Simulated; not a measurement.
# Si2Y, PBE: a self-consistent calculation at fixed positions

Program: an electronic-structure code (development build), plane waves with its own PAW datasets. The cell is a known structure type with other elements put in, at an estimated volume. It was generated, and needn't be a real material.

## Input

Lengths are in Å, energies in eV and positions fractional. Keys for the starting density, mixing and convergence are left out.

```yaml
crystal:
  lattice:
    - [4.153374, 0.0, 0.0]
    - [-2.076687, 3.596928, 0.0]
    - [0.0, 0.0, 4.048973]
  atoms:
    - { symbol: Si, position: [0.3333, 0.6667, 0.5] }
    - { symbol: Si, position: [0.6666, 0.3333, 0.5] }
    - { symbol: "Y", position: [0.0, 0.0, 0.0] }
kpoints:
  mp_grid: { grid: [5, 5, 5], shift: [0.0, 0.0, 0.5] }
magnetization:
  spin_polarized: false
scf:
  occupations: { method: fermi_dirac }
  lower_state_search: "off"
hamiltonian:
  pseudopotentials: { kind: paw }
  xc: pbe
basis:
  ecutwfc: 420
```

## Result

- Free energy: -5121.9282 eV per cell, -1707.3094 eV per atom (its zero depends on the PAW datasets)
- Energy extrapolated to zero smearing: -5121.9040 eV per cell
- Valence electrons: 19
- k-points at the start of the run: 27
- Spin: not polarised

Electrons near each atom are the smooth valence density's integral over a sphere (radii in Å: Si 1.40, Y 1.40). The spheres may overlap, only waves up to 11 Å⁻¹ are summed, and the values aren't ionic charges.

| Atom | Electrons |
|---|---|
| Si 1 | 3.49 |
| Si 2 | 3.49 |
| Y 3 | 8.87 |

Long-wave Fourier components of the smooth valence density, as its integral over the cell times exp(-iG·r), in electrons:

| h k l | d, Å | Re | Im |
|---|---|---|---|
| 0 0 1 | 4.049 | 2.99 | 0.00 |
| 0 1 0 | 3.597 | 4.65 | 0.00 |
| 1 0 0 | 3.597 | 4.65 | 0.00 |
| 1 -1 0 | 3.597 | 4.65 | 0.00 |
| 0 1 1 | 2.689 | 5.25 | 0.00 |
| 0 1 -1 | 2.689 | 5.25 | 0.00 |
| 1 0 1 | 2.689 | 5.25 | 0.00 |
| 1 0 -1 | 2.689 | 5.25 | 0.00 |
| 1 -1 1 | 2.689 | 5.25 | 0.00 |
| 1 -1 -1 | 2.689 | 5.25 | 0.00 |
| 1 1 0 | 2.077 | 3.24 | 0.00 |
| 1 -2 0 | 2.077 | 3.24 | 0.00 |
| 2 -1 0 | 2.077 | 3.24 | 0.00 |
| 0 0 2 | 2.025 | 2.94 | 0.00 |

This state isn't known to be the ground state.
